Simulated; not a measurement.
# Cu2F6C2H4, PBE: a self-consistent calculation at fixed positions

Program: an electronic-structure code (development build), plane waves with its own PAW datasets. The cell is a known structure type with other elements put in, then strained and with its atoms displaced. It was generated, and needn't be a real material.

## Input

Lengths are in Å, energies in eV and positions fractional. Keys for the starting density, mixing and convergence are left out.

```yaml
crystal:
  lattice:
    - [3.282139, 0.092441, -0.041517]
    - [0.168533, 5.864761, -0.084987]
    - [-1.584059, -0.14357, 7.44862]
  atoms:
    - { symbol: Cu, position: [0.478051, 0.501357, 0.490395] }
    - { symbol: Cu, position: [0.488049, 0.994568, 0.497731] }
    - { symbol: F, position: [0.100936, 0.776372, 0.436987] }
    - { symbol: F, position: [0.907743, 0.247504, 0.570189] }
    - { symbol: F, position: [0.413805, 0.43506, 0.229239] }
    - { symbol: F, position: [0.564851, 0.942157, 0.762051] }
    - { symbol: F, position: [0.567912, 0.55586, 0.770934] }
    - { symbol: F, position: [0.416716, 0.052058, 0.219328] }
    - { symbol: C, position: [0.403994, 0.237518, 0.156592] }
    - { symbol: C, position: [0.59006, 0.743088, 0.853891] }
    - { symbol: H, position: [0.396887, 0.244267, 0.999498] }
    - { symbol: H, position: [0.603196, 0.752413, 0.999524] }
    - { symbol: H, position: [0.063631, 0.754051, 0.334101] }
    - { symbol: H, position: [0.952423, 0.250388, 0.677085] }
kpoints:
  mp_grid: { grid: [6, 3, 3], shift: [0.0, 0.0, 0.0] }
magnetization:
  spin_polarized: false
scf:
  occupations: { method: tetrahedron }
  lower_state_search: "off"
hamiltonian:
  pseudopotentials: { kind: paw }
  xc: pbe
basis:
  ecutwfc: 420
```

## Result

- Free energy: -18644.8560 eV per cell, -1331.7754 eV per atom (its zero depends on the PAW datasets)
- Valence electrons: 92
- k-points at the start of the run: 28
- Spin: not polarised

Electrons near each atom are the smooth valence density's integral over a sphere (radii in Å: Cu 1.40, F 0.96, C 1.06, H 0.66). The spheres may overlap, only waves up to 11 Å⁻¹ are summed, and the values aren't ionic charges.

| Atom | Electrons |
|---|---|
| Cu 1 | 18.81 |
| Cu 2 | 18.99 |
| F 3 | 7.04 |
| F 4 | 6.99 |
| F 5 | 6.98 |
| F 6 | 6.85 |
| F 7 | 7.00 |
| F 8 | 7.05 |
| C 9 | 6.01 |
| C 10 | 5.37 |
| H 11 | 0.76 |
| H 12 | 0.84 |
| H 13 | 1.86 |
| H 14 | 1.74 |

Long-wave Fourier components of the smooth valence density, as its integral over the cell times exp(-iG·r), in electrons:

| h k l | d, Å | Re | Im |
|---|---|---|---|
| 0 0 1 | 7.426 | -39.4 | -1.02 |
| 0 1 0 | 5.856 | 1.50 | 0.57 |
| 0 1 -1 | 4.660 | 6.64 | -0.90 |
| 0 1 1 | 4.539 | -8.31 | -0.80 |
| 0 0 2 | 3.713 | 16.5 | 0.93 |
| 1 0 -1 | 3.204 | 30.3 | 2.31 |
| 1 0 0 | 3.199 | -44.1 | -4.67 |
| 0 1 -2 | 3.175 | 16.5 | 3.51 |
| 0 1 2 | 3.098 | -14.8 | -0.96 |
| 0 2 0 | 2.928 | 27.9 | 2.51 |
| 1 1 -1 | 2.886 | -22.1 | 0.12 |
| 1 1 0 | 2.868 | 0.32 | -0.82 |
| 1 -1 0 | 2.750 | 0.36 | 1.16 |
| 0 2 -1 | 2.749 | -21.4 | -1.62 |

This state isn't known to be the ground state.
